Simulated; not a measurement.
# SSe3La2Rb2, r2SCAN: a self-consistent calculation at fixed positions

Program: an electronic-structure code (development build), plane waves with its own PAW datasets. The cell is a crystal's, with a point defect. It was generated, and needn't be a real material.

## Input

Lengths are in Å, energies in eV and positions fractional. Keys for the starting density, mixing and convergence are left out.

```yaml
crystal:
  lattice:
    - [6.588324, 3.74868, 0.103694]
    - [-2.167488, 3.699109, -0.003727]
    - [2.291902, 1.297194, 7.82057]
  atoms:
    - { symbol: S, position: [0.253597, 0.518147, 0.727301] }
    - { symbol: Se, position: [0.750428, 0.033454, 0.730264] }
    - { symbol: Se, position: [0.236268, 0.028305, 0.319319] }
    - { symbol: Se, position: [0.711268, 0.552273, 0.312518] }
    - { symbol: La, position: [0.999628, 0.512207, 0.47954] }
    - { symbol: La, position: [0.519621, 0.027428, 0.496381] }
    - { symbol: Rb, position: [0.013171, 0.983235, 0.009409] }
    - { symbol: Rb, position: [0.476027, 0.476067, 0.958943] }
kpoints:
  mp_grid: { grid: [3, 4, 3], shift: [0.5, 0.5, 0.5] }
magnetization:
  spin_polarized: false
scf:
  occupations: { method: fermi_dirac }
  lower_state_search: "off"
hamiltonian:
  pseudopotentials: { kind: paw }
  xc: r2scan
basis:
  ecutwfc: 500
```

## Result

- Free energy: -36440.8612 eV per cell, -4555.1077 eV per atom (its zero depends on the PAW datasets)
- Energy extrapolated to zero smearing: -36440.8612 eV per cell
- Valence electrons: 94
- k-points at the start of the run: 18
- Spin: not polarised

Electrons near each atom are the smooth valence density's integral over a sphere (radii in Å: S 1.32, Se 1.40, La 1.40, Rb 1.40). The spheres may overlap, only waves up to 11 Å⁻¹ are summed, and the values aren't ionic charges.

| Atom | Electrons |
|---|---|
| S 1 | 5.31 |
| Se 2 | 15.13 |
| Se 3 | 15.23 |
| Se 4 | 15.28 |
| La 5 | 8.16 |
| La 6 | 8.21 |
| Rb 7 | 7.48 |
| Rb 8 | 7.52 |

Long-wave Fourier components of the smooth valence density, as its integral over the cell times exp(-iG·r), in electrons:

| h k l | d, Å | Re | Im |
|---|---|---|---|
| 0 0 1 | 7.784 | -17.7 | -6.94 |
| 1 0 0 | 7.150 | -2.30 | 8.51 |
| 1 0 1 | 6.437 | -8.14 | -4.16 |
| 1 0 -1 | 4.564 | 9.90 | -1.91 |
| 0 1 0 | 4.287 | 9.20 | -1.21 |
| 1 0 2 | 4.025 | 5.45 | -13.1 |
| 0 0 2 | 3.892 | -11.8 | 18.3 |
| 0 1 -1 | 3.757 | -5.62 | -7.18 |
| 2 0 1 | 3.756 | 2.93 | 10.5 |
| 0 1 1 | 3.753 | 2.71 | 7.09 |
| 1 -1 0 | 3.696 | 6.85 | -8.24 |
| 1 1 0 | 3.658 | 0.82 | -5.34 |
| 1 -1 1 | 3.587 | -18.9 | -3.43 |
| 2 0 0 | 3.575 | -18.5 | -8.15 |

This state isn't known to be the ground state.
